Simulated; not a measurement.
# W2Co2InC, PBE: a self-consistent calculation at fixed positions

Program: an electronic-structure code (development build), plane waves with its own PAW datasets. The cell is a known structure type with other elements put in, at an estimated volume. It was generated, and needn't be a real material.

## Input

Lengths are in Å, energies in eV and positions fractional. Keys for the starting density, mixing and convergence are left out.

```yaml
crystal:
  lattice:
    - [-1.905263, 2.821764, 4.080926]
    - [3.810525, 0.0, 0.0]
    - [1.905263, 2.821764, -4.080926]
  atoms:
    - { symbol: W, position: [0.19019, 0.69019, 0.80981] }
    - { symbol: W, position: [0.80981, 0.30981, 0.19019] }
    - { symbol: Co, position: [0.29263, 0.0, 0.29263] }
    - { symbol: Co, position: [0.70737, 0.0, 0.70737] }
    - { symbol: In, position: [0.5, 0.5, 0.5] }
    - { symbol: C, position: [0.0, 0.0, 0.0] }
kpoints:
  mp_grid: { grid: [4, 5, 4], shift: [0.5, 0.5, 0.5] }
magnetization:
  spin_polarized: false
scf:
  occupations: { method: fermi_dirac, width: 0.0285 }
  lower_state_search: "off"
hamiltonian:
  pseudopotentials: { kind: paw }
  xc: pbe
basis:
  ecutwfc: 420
```

## Result

- Free energy: -36863.7315 eV per cell, -6143.9552 eV per atom (its zero depends on the PAW datasets)
- Energy extrapolated to zero smearing: -36863.7213 eV per cell
- Valence electrons: 79
- k-points at the start of the run: 26
- Spin: not polarised

Electrons near each atom are the smooth valence density's integral over a sphere (radii in Å: W 1.40, Co 1.39, In 1.40, C 1.06). The spheres may overlap, only waves up to 11 Å⁻¹ are summed, and the values aren't ionic charges.

| Atom | Electrons |
|---|---|
| W 1 | 11.95 |
| W 2 | 11.95 |
| Co 3 | 17.97 |
| Co 4 | 17.97 |
| In 5 | 12.28 |
| C 6 | 4.36 |

Long-wave Fourier components of the smooth valence density, as its integral over the cell times exp(-iG·r), in electrons:

| h k l | d, Å | Re | Im |
|---|---|---|---|
| 0 0 1 | 4.642 | -7.20 | 0.00 |
| 1 0 0 | 4.642 | -7.20 | 0.00 |
| 1 0 -1 | 4.081 | 27.0 | 0.00 |
| 0 1 0 | 3.453 | 15.0 | 0.00 |
| 1 -1 -1 | 3.453 | 15.0 | 0.00 |
| 0 1 1 | 3.158 | -11.9 | 0.00 |
| 1 -1 0 | 3.158 | -11.9 | 0.00 |
| 1 0 1 | 2.822 | 1.52 | 0.00 |
| 0 1 -1 | 2.498 | 10.4 | 0.00 |
| 1 1 0 | 2.498 | 10.4 | 0.00 |
| 1 -1 -2 | 2.498 | 10.4 | 0.00 |
| 2 -1 -1 | 2.498 | 10.4 | 0.00 |
| 1 0 -2 | 2.451 | -20.2 | 0.00 |
| 2 0 -1 | 2.451 | -20.2 | 0.00 |

This state isn't known to be the ground state.
